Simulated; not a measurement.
# Cl8Tm5, r2SCAN: a self-consistent calculation at fixed positions

Program: an electronic-structure code (development build), plane waves with its own PAW datasets. The cell is a known structure type with other elements put in, then strained and with its atoms displaced. It was generated, and needn't be a real material.

## Input

Lengths are in Å, energies in eV and positions fractional. Keys for the starting density, mixing and convergence are left out.

```yaml
crystal:
  lattice:
    - [-0.003475, 3.679327, -0.002345]
    - [1.154787, -1.846699, 9.318405]
    - [9.846915, -1.848986, -0.010748]
  atoms:
    - { symbol: Cl, position: [0.039526, 0.157235, 0.751949] }
    - { symbol: Cl, position: [0.033921, 0.833061, 0.221377] }
    - { symbol: Tm, position: [0.851276, 0.345455, 0.306195] }
    - { symbol: Tm, position: [0.085196, 0.63878, 0.669772] }
    - { symbol: Cl, position: [0.665408, 0.184174, 0.122938] }
    - { symbol: Cl, position: [0.34617, 0.814158, 0.909069] }
    - { symbol: Tm, position: [0.49222, 0.618503, 0.391353] }
    - { symbol: Tm, position: [0.509666, 0.362348, 0.619856] }
    - { symbol: Cl, position: [0.367731, 0.499543, 0.159588] }
    - { symbol: Cl, position: [0.655447, 0.525645, 0.825685] }
    - { symbol: Cl, position: [0.331019, 0.188716, 0.405842] }
    - { symbol: Cl, position: [0.678689, 0.846797, 0.548041] }
    - { symbol: Tm, position: [0.050186, 0.008631, 0.001509] }
kpoints:
  mp_grid: { grid: [5, 2, 2], shift: [0.0, 0.0, 0.5] }
magnetization:
  spin_polarized: false
scf:
  occupations: { method: fermi_dirac }
  lower_state_search: standard
hamiltonian:
  pseudopotentials: { kind: paw }
  xc: r2scan
basis:
  ecutwfc: 500
```

## Result

- Free energy: -73305.1793 eV per cell, -5638.8599 eV per atom (its zero depends on the PAW datasets)
- Energy extrapolated to zero smearing: -73304.4861 eV per cell
- Valence electrons: 171
- k-points at the start of the run: 10
- Spin: not polarised

Electrons near each atom are the smooth valence density's integral over a sphere (radii in Å: Cl 1.28, Tm 1.40). The spheres may overlap, only waves up to 11 Å⁻¹ are summed, and the values aren't ionic charges.

| Atom | Electrons |
|---|---|
| Cl 1 | 6.27 |
| Cl 2 | 6.28 |
| Tm 3 | 21.14 |
| Tm 4 | 21.03 |
| Cl 5 | 6.32 |
| Cl 6 | 6.25 |
| Tm 7 | 20.93 |
| Tm 8 | 20.96 |
| Cl 9 | 6.31 |
| Cl 10 | 6.36 |
| Cl 11 | 6.38 |
| Cl 12 | 6.23 |
| Tm 13 | 20.86 |

Long-wave Fourier components of the smooth valence density, as its integral over the cell times exp(-iG·r), in electrons:

| h k l | d, Å | Re | Im |
|---|---|---|---|
| 0 0 1 | 9.772 | -23.0 | -2.79 |
| 0 1 0 | 9.319 | -29.5 | -3.61 |
| 0 1 1 | 7.195 | 34.0 | -1.25 |
| 0 1 -1 | 6.368 | 58.2 | 0.71 |
| 0 0 2 | 4.886 | -7.39 | -5.48 |
| 0 2 0 | 4.659 | 0.20 | -3.74 |
| 0 1 2 | 4.561 | 27.8 | 9.41 |
| 0 2 1 | 4.420 | 37.5 | 3.62 |
| 0 1 -2 | 4.126 | 37.6 | 6.46 |
| 0 2 -1 | 4.020 | 15.5 | -2.18 |
| 0 2 2 | 3.598 | 29.9 | -2.27 |
| 1 -1 -1 | 3.567 | -11.5 | -5.48 |
| 1 0 0 | 3.563 | 1.60 | -1.37 |
| 1 0 -1 | 3.535 | 14.6 | -10.6 |

This state isn't known to be the ground state.
